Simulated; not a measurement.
# Te4Cs4, a composed functional: a self-consistent calculation at fixed positions

Program: an electronic-structure code (development build), plane waves with its own PAW datasets. The cell is a known structure type with other elements put in, then strained and with its atoms displaced. It was generated, and needn't be a real material.

## Input

Lengths are in Å, energies in eV and positions fractional. Keys for the starting density, mixing and convergence are left out.

```yaml
crystal:
  lattice:
    - [5.654296, -0.032043, 0.037551]
    - [-2.854898, 5.035248, -0.043663]
    - [0.081942, -0.06271, 12.689121]
  atoms:
    - { symbol: Te, position: [0.333306, 0.69243, 0.646741] }
    - { symbol: Te, position: [0.671382, 0.308251, 0.137483] }
    - { symbol: Te, position: [0.348572, 0.683023, 0.85412] }
    - { symbol: Te, position: [0.683298, 0.338143, 0.368515] }
    - { symbol: Cs, position: [0.317597, 0.653441, 0.256185] }
    - { symbol: Cs, position: [0.647527, 0.337407, 0.748751] }
    - { symbol: Cs, position: [0.012832, 0.996771, 0.995624] }
    - { symbol: Cs, position: [0.017633, 0.020805, 0.494846] }
kpoints:
  mp_grid: { grid: [2, 2, 1], shift: [0, 0, 0] }
magnetization:
  spin_polarized: false
scf:
  occupations: { method: cold, width: 0.0209 }
hamiltonian:
  pseudopotentials: { kind: paw }
  xc:
    exchange: pbe
    correlation: pbe
    exx: { coeff: 0.429, omega: 0.314 }
basis:
  ecutwfc: 420
```

## Result

The hybrid ran on the mesh above. Its free energy and density were then corrected to a 4×4×2 mesh, by adding the change that a PBE run showed between the two meshes.

- Free energy: -50673.8904 eV per cell, -6334.2363 eV per atom (its zero depends on the PAW datasets)
- Valence electrons: 100
- k-points at the start of the run: 4
- Spin: not polarised

Electrons near each atom are the smooth valence density's integral over a sphere (radii in Å: Te 1.40, Cs 1.40). The spheres may overlap, only waves up to 11 Å⁻¹ are summed, and the values aren't ionic charges.

| Atom | Electrons |
|---|---|
| Te 1 | 14.21 |
| Te 2 | 14.10 |
| Te 3 | 14.22 |
| Te 4 | 14.12 |
| Cs 5 | 6.73 |
| Cs 6 | 6.74 |
| Cs 7 | 6.71 |
| Cs 8 | 6.71 |

Long-wave Fourier components of the smooth valence density, as the integral over the cell of the density times exp(-iG·r), in electrons:

| h k l | d, Å | Re | Im |
|---|---|---|---|
| 0 0 1 | 12.688 | -0.76 | 1.44 |
| 0 0 2 | 6.344 | -10.8 | 1.38 |
| 0 1 0 | 5.019 | -16.2 | 0.03 |
| 1 -1 0 | 4.950 | -24.1 | -0.18 |
| 1 0 0 | 4.903 | -19.7 | -0.27 |
| 0 1 -1 | 4.683 | 27.6 | -0.70 |
| 0 1 1 | 4.651 | -24.9 | 1.09 |
| 1 -1 1 | 4.637 | -21.0 | 1.57 |
| 1 -1 -1 | 4.586 | 21.9 | -0.02 |
| 1 0 1 | 4.583 | 23.3 | -3.46 |
| 1 0 -1 | 4.563 | -25.1 | 3.59 |
| 0 0 3 | 4.229 | -0.02 | -4.77 |
| 0 1 -2 | 3.955 | 18.7 | -1.27 |
| 1 -1 2 | 3.933 | 18.0 | -0.11 |

This state isn't known to be the ground state.
